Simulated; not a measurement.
# K4Ag2As2, PBE: a self-consistent calculation at fixed positions

Program: an electronic-structure code (development build), plane waves with its own PAW datasets. The cell is disordered. It was generated, and needn't be a real material.

## Input

Lengths are in Å, energies in eV and positions fractional. Keys for the starting density, mixing and convergence are left out.

```yaml
crystal:
  lattice:
    - [5.394421, 0.767494, 0.884457]
    - [-0.134373, 6.750456, -1.570019]
    - [-0.119344, 0.960546, 6.453104]
  atoms:
    - { symbol: K, position: [0.407327, 0.783701, 0.401544] }
    - { symbol: K, position: [0.948588, 0.464523, 0.334176] }
    - { symbol: K, position: [0.554936, 0.403765, 0.861737] }
    - { symbol: K, position: [0.018263, 0.715348, 0.866801] }
    - { symbol: Ag, position: [0.306288, 0.048321, 0.045547] }
    - { symbol: Ag, position: [0.441884, 0.242111, 0.420517] }
    - { symbol: As, position: [0.844021, 0.013682, 0.235362] }
    - { symbol: As, position: [0.800454, 0.024379, 0.628169] }
kpoints:
  mp_grid: { grid: [4, 3, 3], shift: [0.5, 0.5, 0.5] }
magnetization:
  spin_polarized: false
scf:
  occupations: { method: fermi_dirac }
  lower_state_search: "off"
hamiltonian:
  pseudopotentials: { kind: paw }
  xc: pbe
basis:
  ecutwfc: 420
```

## Result

- Free energy: -31043.6219 eV per cell, -3880.4527 eV per atom (its zero depends on the PAW datasets)
- Energy extrapolated to zero smearing: -31043.5743 eV per cell
- Valence electrons: 104
- k-points at the start of the run: 18
- Spin: not polarised

Electrons near each atom are the smooth valence density's integral over a sphere (radii in Å: K 1.40, Ag 1.40, As 1.40). The spheres may overlap, only waves up to 11 Å⁻¹ are summed, and the values aren't ionic charges.

| Atom | Electrons |
|---|---|
| K 1 | 7.89 |
| K 2 | 7.87 |
| K 3 | 7.88 |
| K 4 | 7.90 |
| Ag 5 | 17.95 |
| Ag 6 | 18.01 |
| As 7 | 13.99 |
| As 8 | 13.91 |

Long-wave Fourier components of the smooth valence density, as the integral over the cell of the density times exp(-iG·r), in electrons:

| h k l | d, Å | Re | Im |
|---|---|---|---|
| 0 1 0 | 6.879 | 31.1 | -17.0 |
| 0 0 1 | 6.411 | -6.97 | -16.4 |
| 1 0 0 | 5.424 | -8.73 | 1.75 |
| 0 1 -1 | 4.928 | 12.4 | 16.7 |
| 1 0 1 | 4.535 | 0.77 | -11.1 |
| 0 1 1 | 4.483 | -3.75 | -0.52 |
| 1 1 0 | 4.470 | -0.07 | 21.4 |
| 1 -1 0 | 4.075 | 2.76 | -14.4 |
| 1 0 -1 | 3.834 | 12.9 | -14.9 |
| 1 1 1 | 3.807 | -9.02 | -8.93 |
| 1 -1 1 | 3.765 | 2.76 | -16.1 |
| 1 1 -1 | 3.540 | 4.38 | -26.1 |
| 0 2 0 | 3.439 | 15.3 | -6.45 |
| 0 0 2 | 3.206 | 5.01 | 11.5 |

This state isn't known to be the ground state.
